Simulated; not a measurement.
# CrNCd3, a composed functional: a self-consistent calculation at fixed positions

Program: an electronic-structure code (development build), plane waves with its own PAW datasets. The cell is a known structure type with other elements put in, then strained and with its atoms displaced. It was generated, and needn't be a real material.

## Input

Lengths are in Å, energies in eV and positions fractional. Keys for the starting density, mixing and convergence are left out.

```yaml
crystal:
  lattice:
    - [4.435688, -0.013478, -0.005649]
    - [-0.013478, 4.515727, -0.071273]
    - [-0.005649, -0.071273, 4.499501]
  atoms:
    - { symbol: Cr, position: [0.998333, 0.999518, 0.993008], spin: 3.0 }
    - { symbol: "N", position: [0.523376, 0.496758, 0.495709], spin: 0.0 }
    - { symbol: Cd, position: [0.999864, 0.507495, 0.479943], spin: 0.0 }
    - { symbol: Cd, position: [0.488767, 0.991736, 0.51289], spin: 0.0 }
    - { symbol: Cd, position: [0.482089, 0.505651, 0.004926], spin: 0.0 }
kpoints:
  mp_grid: { grid: [2, 2, 2], shift: [0, 0, 0] }
magnetization:
  spin_polarized: true
scf:
  occupations: { method: fermi_dirac }
hamiltonian:
  pseudopotentials: { kind: paw }
  xc:
    exchange: hjs_pbesol
    correlation: pbesol
    exx: { coeff: 0.227, omega: 0.281 }
basis:
  ecutwfc: 420
```

## Result

The hybrid ran on the mesh above. Its free energy and density were then corrected to a 4×4×4 mesh, by adding the change that a PBEsol run showed between the two meshes.

- Free energy: -28346.0429 eV per cell, -5669.2086 eV per atom (its zero depends on the PAW datasets)
- Valence electrons: 79
- k-points at the start of the run: 8
- Spin: collinear
- Total spin moment of the cell: about 4.6 μB

Electrons near each atom are the smooth valence density's integral over a sphere (radii in Å: Cr 1.40, N 1.02, Cd 1.40). The spheres may overlap, only waves up to 11 Å⁻¹ are summed, and the values aren't ionic charges. The spin moments are the program's own, from other spheres that don't overlap.

| Atom | Electrons | Spin moment, μB |
|---|---|---|
| Cr 1 | 12.89 | 4.27 |
| N 2 | 4.77 | 0.05 |
| Cd 3 | 18.87 | -0.01 |
| Cd 4 | 18.82 | -0.01 |
| Cd 5 | 18.83 | -0.01 |

Long-wave Fourier components of the smooth valence density, as its integral over the cell times exp(-iG·r), in electrons:

| h k l | d, Å | Re | Im |
|---|---|---|---|
| 0 1 0 | 4.514 | -9.21 | 2.17 |
| 0 0 1 | 4.498 | -9.04 | -0.85 |
| 1 0 0 | 4.436 | -8.99 | -2.28 |
| 0 1 -1 | 3.238 | -0.77 | -4.67 |
| 1 -1 0 | 3.174 | -0.85 | 0.59 |
| 1 0 -1 | 3.162 | -0.63 | 0.91 |
| 1 1 0 | 3.154 | -0.62 | -0.30 |
| 1 0 1 | 3.154 | -0.55 | -2.96 |
| 0 1 1 | 3.137 | -0.69 | 3.05 |
| 1 -1 1 | 2.618 | 41.7 | 3.63 |
| 1 1 -1 | 2.612 | 41.4 | 1.88 |
| 1 -1 -1 | 2.568 | 41.1 | 2.65 |
| 1 1 1 | 2.554 | 41.1 | 2.77 |
| 0 2 0 | 2.257 | 41.8 | -0.50 |

This state isn't known to be the ground state.
